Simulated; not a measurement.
# Bi2Ba2S8B2, a composed functional: a self-consistent calculation at fixed positions

Program: an electronic-structure code (development build), plane waves with its own PAW datasets. The cell is strained, with displaced atoms. It was generated, and needn't be a real material.

## Input

Lengths are in Å, energies in eV and positions fractional. Keys for the starting density, mixing and convergence are left out.

```yaml
crystal:
  lattice:
    - [-0.041624, 5.988843, -0.081657]
    - [7.484295, -3.044369, 0.234568]
    - [1.322781, 0.086676, -7.306154]
  atoms:
    - { symbol: Bi, position: [0.419138, 0.904944, 0.257747] }
    - { symbol: Bi, position: [0.524963, 0.080492, 0.746869] }
    - { symbol: Ba, position: [0.810463, 0.649393, 0.682466] }
    - { symbol: Ba, position: [0.180156, 0.378659, 0.320085] }
    - { symbol: S, position: [0.335243, 0.702712, 0.532349] }
    - { symbol: S, position: [0.650827, 0.309743, 0.437659] }
    - { symbol: S, position: [0.966371, 0.930316, 0.328866] }
    - { symbol: S, position: [0.048002, 0.090826, 0.686587] }
    - { symbol: S, position: [0.586099, 0.712113, 0.078565] }
    - { symbol: S, position: [0.876482, 0.283188, 0.914212] }
    - { symbol: S, position: [0.401372, 0.284987, 0.927866] }
    - { symbol: S, position: [0.095691, 0.721399, 0.066456] }
    - { symbol: B, position: [0.900927, 0.807631, 0.158923] }
    - { symbol: B, position: [0.092246, 0.205432, 0.859051] }
kpoints:
  mp_grid: { grid: [3, 3, 3], shift: [0.5, 0.0, 0.0] }
magnetization:
  spin_polarized: false
scf:
  occupations: { method: fermi_dirac, width: 0.0872 }
  lower_state_search: "off"
hamiltonian:
  pseudopotentials: { kind: paw }
  xc: { exchange: { rpw86: 0.14, b88: 0.86 }, correlation: pbe }
basis:
  ecutwfc: 420
```

## Result

- Free energy: -44430.1243 eV per cell, -3173.5803 eV per atom (its zero depends on the PAW datasets)
- Energy extrapolated to zero smearing: -44430.1243 eV per cell
- Valence electrons: 104
- k-points at the start of the run: 14
- Spin: not polarised

Electrons near each atom are the smooth valence density's integral over a sphere (radii in Å: Bi 1.40, Ba 1.40, S 1.32, B 1.15). The spheres may overlap, only waves up to 11 Å⁻¹ are summed, and the values aren't ionic charges.

| Atom | Electrons |
|---|---|
| Bi 1 | 12.88 |
| Bi 2 | 12.74 |
| Ba 3 | 7.34 |
| Ba 4 | 7.36 |
| S 5 | 5.44 |
| S 6 | 5.27 |
| S 7 | 5.70 |
| S 8 | 5.73 |
| S 9 | 5.50 |
| S 10 | 5.67 |
| S 11 | 5.56 |
| S 12 | 5.65 |
| B 13 | 3.62 |
| B 14 | 3.82 |

Long-wave Fourier components of the smooth valence density, as the integral over the cell of the density times exp(-iG·r), in electrons:

| h k l | d, Å | Re | Im |
|---|---|---|---|
| 0 1 0 | 7.378 | 14.7 | 1.35 |
| 0 0 1 | 7.336 | -0.57 | -0.51 |
| 0 1 1 | 5.652 | 16.7 | 0.60 |
| 1 -1 0 | 5.582 | -10.7 | -2.94 |
| 1 0 0 | 5.513 | -9.68 | -3.97 |
| 0 1 -1 | 4.845 | -16.1 | -2.08 |
| 1 0 1 | 4.590 | -10.3 | 0.14 |
| 1 -1 -1 | 4.516 | -6.85 | -1.79 |
| 1 -1 1 | 4.373 | 9.99 | 0.90 |
| 1 0 -1 | 4.245 | 11.6 | 1.22 |
| 1 -2 0 | 3.834 | -11.7 | -2.23 |
| 1 1 0 | 3.768 | -8.78 | -2.58 |
| 0 2 0 | 3.689 | -10.2 | 1.27 |
| 0 0 2 | 3.668 | -16.5 | 2.61 |

This state isn't known to be the ground state.
